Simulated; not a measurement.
# F6CdTi, r2SCAN +U: a self-consistent calculation at fixed positions

Program: an electronic-structure code (development build), plane waves with its own PAW datasets. The cell is strained, with displaced atoms. It was generated, and needn't be a real material.

## Input

Lengths are in Å, energies in eV and positions fractional. Keys for the starting density, mixing and convergence are left out.

```yaml
crystal:
  lattice:
    - [5.373274, -0.145395, 0.084661]
    - [-2.812553, 4.669649, 0.061867]
    - [-2.653899, 1.71119, 4.80207]
  atoms:
    - { symbol: F, position: [0.381817, 0.954351, 0.20021] }
    - { symbol: F, position: [0.028321, 0.205598, 0.215343] }
    - { symbol: F, position: [0.78181, 0.616443, 0.214869] }
    - { symbol: F, position: [0.623248, 0.043562, 0.788035] }
    - { symbol: F, position: [0.960675, 0.776937, 0.790336] }
    - { symbol: F, position: [0.209449, 0.372597, 0.789271] }
    - { symbol: Cd, position: [0.998188, 0.993179, 0.995666] }
    - { symbol: Ti, position: [0.495381, 0.51105, 0.487527] }
kpoints:
  mp_grid: { grid: [4, 4, 4], shift: [0.5, 0.0, 0.5] }
magnetization:
  spin_polarized: true
scf:
  occupations: { method: fermi_dirac }
hamiltonian:
  pseudopotentials: { kind: paw }
  xc: r2scan
  hubbard:
    projectors: all-electron-ortho-atomic
    sites: [{ species: Ti, l: d, u: 3.53, j: 0.54 }]
basis:
  ecutwfc: 500
```

## Result

- Free energy: -15626.5453 eV per cell, -1953.3182 eV per atom (its zero depends on the PAW datasets)
- Energy extrapolated to zero smearing: -15626.5174 eV per cell
- Valence electrons: 74
- k-points at the start of the run: 32
- Spin: collinear
- Total spin moment of the cell: about 0.0 μB

Electrons near each atom are the smooth valence density's integral over a sphere (radii in Å: F 0.96, Cd 1.40, Ti 1.40). The spheres may overlap, only waves up to 11 Å⁻¹ are summed, and the values aren't ionic charges. The spin moments are the program's own, from other spheres that don't overlap.

| Atom | Electrons | Spin moment, μB |
|---|---|---|
| F 1 | 6.73 | -0.15 |
| F 2 | 6.69 | -0.14 |
| F 3 | 6.78 | -0.17 |
| F 4 | 6.72 | -0.17 |
| F 5 | 6.72 | -0.14 |
| F 6 | 6.79 | -0.18 |
| Cd 7 | 20.33 | -0.43 |
| Ti 8 | 9.96 | 1.17 |

Eigenvalues of the Hubbard occupation matrices (spin up; spin down):

- Ti 8 3d: 0.03 0.07 0.09 0.48 0.98; 0.02 0.03 0.03 0.09 0.09

Long-wave Fourier components of the smooth valence density, as the integral over the cell of the density times exp(-iG·r), in electrons:

| h k l | d, Å | Re | Im |
|---|---|---|---|
| 0 0 1 | 4.804 | 17.0 | -0.23 |
| 1 -1 -1 | 4.502 | 12.0 | -1.16 |
| 1 0 0 | 4.380 | 13.3 | 0.59 |
| 0 1 0 | 4.315 | 13.2 | 1.20 |
| 1 -1 0 | 3.975 | 24.2 | 0.44 |
| 0 1 1 | 3.954 | 25.2 | 1.15 |
| 1 0 -1 | 3.747 | 23.1 | -1.10 |
| 1 0 1 | 2.890 | 21.6 | 1.22 |
| 1 -1 -2 | 2.862 | 21.0 | -2.68 |
| 0 1 -1 | 2.772 | 20.8 | -0.45 |
| 1 -2 -1 | 2.723 | 5.08 | -0.01 |
| 2 -1 -1 | 2.683 | 3.11 | 0.15 |
| 1 1 0 | 2.596 | 5.02 | -0.09 |
| 0 1 2 | 2.493 | 1.89 | 0.01 |

This state isn't known to be the ground state.
